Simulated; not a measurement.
# Hg2Sr2Cu2Se6, r2SCAN +U: a self-consistent calculation at fixed positions

Program: an electronic-structure code (development build), plane waves with its own PAW datasets. The cell is a known structure type with other elements put in, at an estimated volume. It was generated, and needn't be a real material.

## Input

Lengths are in Å, energies in eV and positions fractional. Keys for the starting density, mixing and convergence are left out.

```yaml
crystal:
  lattice:
    - [4.10768, 0.0, 0.0]
    - [2.05384, -6.800762, 0.0]
    - [0.0, 0.0, -10.524419]
  atoms:
    - { symbol: Hg, position: [0.0, 0.0, 0.0] }
    - { symbol: Hg, position: [0.0, 0.0, 0.5] }
    - { symbol: Sr, position: [0.74784, 0.50432, 0.75] }
    - { symbol: Sr, position: [0.25216, 0.49568, 0.25] }
    - { symbol: Cu, position: [0.47066, 0.05868, 0.75] }
    - { symbol: Cu, position: [0.52934, 0.94132, 0.25] }
    - { symbol: Se, position: [0.36458, 0.27084, 0.9363] }
    - { symbol: Se, position: [0.63542, 0.72916, 0.4363] }
    - { symbol: Se, position: [0.63542, 0.72916, 0.0637] }
    - { symbol: Se, position: [0.36458, 0.27084, 0.5637] }
    - { symbol: Se, position: [0.0758, 0.8484, 0.75] }
    - { symbol: Se, position: [0.9242, 0.1516, 0.25] }
kpoints:
  mp_grid: { grid: [5, 3, 2], shift: [0.0, 0.0, 0.5] }
magnetization:
  spin_polarized: false
scf:
  occupations: { method: fermi_dirac }
  lower_state_search: "off"
hamiltonian:
  pseudopotentials: { kind: paw }
  xc: r2scan
  hubbard: { projectors: atomic, sites: [{ species: Cu, l: d, u_eff: 1.92 }] }
basis:
  ecutwfc: 500
```

## Result

- Free energy: -80905.8323 eV per cell, -6742.1527 eV per atom (its zero depends on the PAW datasets)
- Energy extrapolated to zero smearing: -80905.6764 eV per cell
- Valence electrons: 194
- k-points at the start of the run: 8
- Spin: not polarised

Electrons near each atom are the smooth valence density's integral over a sphere (radii in Å: Hg 1.40, Sr 1.40, Cu 1.40, Se 1.40). The spheres may overlap, only waves up to 11 Å⁻¹ are summed, and the values aren't ionic charges.

| Atom | Electrons |
|---|---|
| Hg 1 | 18.45 |
| Hg 2 | 18.45 |
| Sr 3 | 8.00 |
| Sr 4 | 8.00 |
| Cu 5 | 18.56 |
| Cu 6 | 18.56 |
| Se 7 | 15.02 |
| Se 8 | 15.02 |
| Se 9 | 15.02 |
| Se 10 | 15.02 |
| Se 11 | 15.11 |
| Se 12 | 15.11 |

Eigenvalues of the Hubbard occupation matrices (for one spin):

- Cu 5 3d: 0.97 0.97 0.98 0.99 0.99
- Cu 6 3d: 0.97 0.97 0.98 0.99 0.99

Long-wave Fourier components of the smooth valence density, as its integral over the cell times exp(-iG·r), in electrons:

| h k l | d, Å | Re | Im |
|---|---|---|---|
| 0 1 0 | 6.801 | 62.4 | 0.00 |
| 0 1 1 | 5.712 | 11.0 | 0.00 |
| 0 1 -1 | 5.712 | -11.0 | 0.00 |
| 0 0 2 | 5.262 | -4.21 | 0.00 |
| 0 1 2 | 4.162 | -6.99 | 0.00 |
| 0 1 -2 | 4.162 | -6.99 | 0.00 |
| 1 0 0 | 3.932 | -12.8 | 0.00 |
| 1 1 0 | 3.932 | -12.8 | 0.00 |
| 1 0 1 | 3.684 | 20.2 | 0.00 |
| 1 0 -1 | 3.684 | -20.2 | 0.00 |
| 1 1 1 | 3.684 | -20.2 | 0.00 |
| 1 1 -1 | 3.684 | 20.2 | 0.00 |
| 0 2 0 | 3.400 | 7.36 | 0.00 |
| 0 2 1 | 3.236 | -5.43 | 0.00 |

This state isn't known to be the ground state.
